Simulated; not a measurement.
# Hf2H2F4, r2SCAN: a self-consistent calculation at fixed positions

Program: an electronic-structure code (development build), plane waves with its own PAW datasets. The cell is a known structure type with other elements put in, then strained and with its atoms displaced. It was generated, and needn't be a real material.

## Input

Lengths are in Å, energies in eV and positions fractional. Keys for the starting density, mixing and convergence are left out.

```yaml
crystal:
  lattice:
    - [-2.598156, 2.599334, 3.115281]
    - [2.588345, -2.593814, 3.102517]
    - [2.58901, 2.584668, -3.110685]
  atoms:
    - { symbol: Hf, position: [0.98754, 0.991005, 0.95864] }
    - { symbol: Hf, position: [0.509387, 0.494115, 0.010776] }
    - { symbol: H, position: [0.51802, 0.011021, 0.508392] }
    - { symbol: H, position: [0.002102, 0.508058, 0.527001] }
    - { symbol: F, position: [0.652983, 0.156108, 0.774046] }
    - { symbol: F, position: [0.148873, 0.36743, 0.502068] }
    - { symbol: F, position: [0.342027, 0.854488, 0.200462] }
    - { symbol: F, position: [0.838344, 0.647383, 0.510287] }
kpoints:
  mp_grid: { grid: [5, 5, 5], shift: [0.0, 0.0, 0.0] }
magnetization:
  spin_polarized: false
scf:
  occupations: { method: fermi_dirac, width: 0.0107 }
  lower_state_search: "off"
hamiltonian:
  pseudopotentials: { kind: paw }
  xc: r2scan
basis:
  ecutwfc: 500
```

## Result

- Free energy: -34730.1708 eV per cell, -4341.2714 eV per atom (its zero depends on the PAW datasets)
- Energy extrapolated to zero smearing: -34730.1700 eV per cell
- Valence electrons: 82
- k-points at the start of the run: 63
- Spin: not polarised

Electrons near each atom are the smooth valence density's integral over a sphere (radii in Å: Hf 1.40, H 0.66, F 0.96). The spheres may overlap, only waves up to 11 Å⁻¹ are summed, and the values aren't ionic charges.

| Atom | Electrons |
|---|---|
| Hf 1 | 24.99 |
| Hf 2 | 24.68 |
| H 3 | 1.27 |
| H 4 | 1.06 |
| F 5 | 7.07 |
| F 6 | 6.94 |
| F 7 | 6.96 |
| F 8 | 7.11 |

Long-wave Fourier components of the smooth valence density, as its integral over the cell times exp(-iG·r), in electrons:

| h k l | d, Å | Re | Im |
|---|---|---|---|
| 1 0 0 | 3.985 | -0.03 | 2.87 |
| 1 0 -1 | 3.985 | 1.29 | -5.05 |
| 0 1 -1 | 3.978 | -0.28 | -5.30 |
| 0 1 0 | 3.973 | -0.56 | 0.49 |
| 1 -1 0 | 3.670 | 29.8 | -1.68 |
| 0 0 1 | 3.657 | 28.6 | 4.45 |
| 1 1 -1 | 3.109 | 57.2 | -2.10 |
| 1 -1 1 | 2.592 | 26.7 | 1.28 |
| 1 -1 -1 | 2.589 | 27.1 | -4.46 |
| 2 0 -1 | 2.376 | 22.5 | -1.34 |
| 1 1 -2 | 2.370 | 18.7 | -4.73 |
| 0 2 -1 | 2.368 | 20.1 | 1.24 |
| 1 1 0 | 2.367 | 21.9 | 1.78 |
| 2 -1 0 | 2.177 | 13.2 | 4.82 |

This state isn't known to be the ground state.
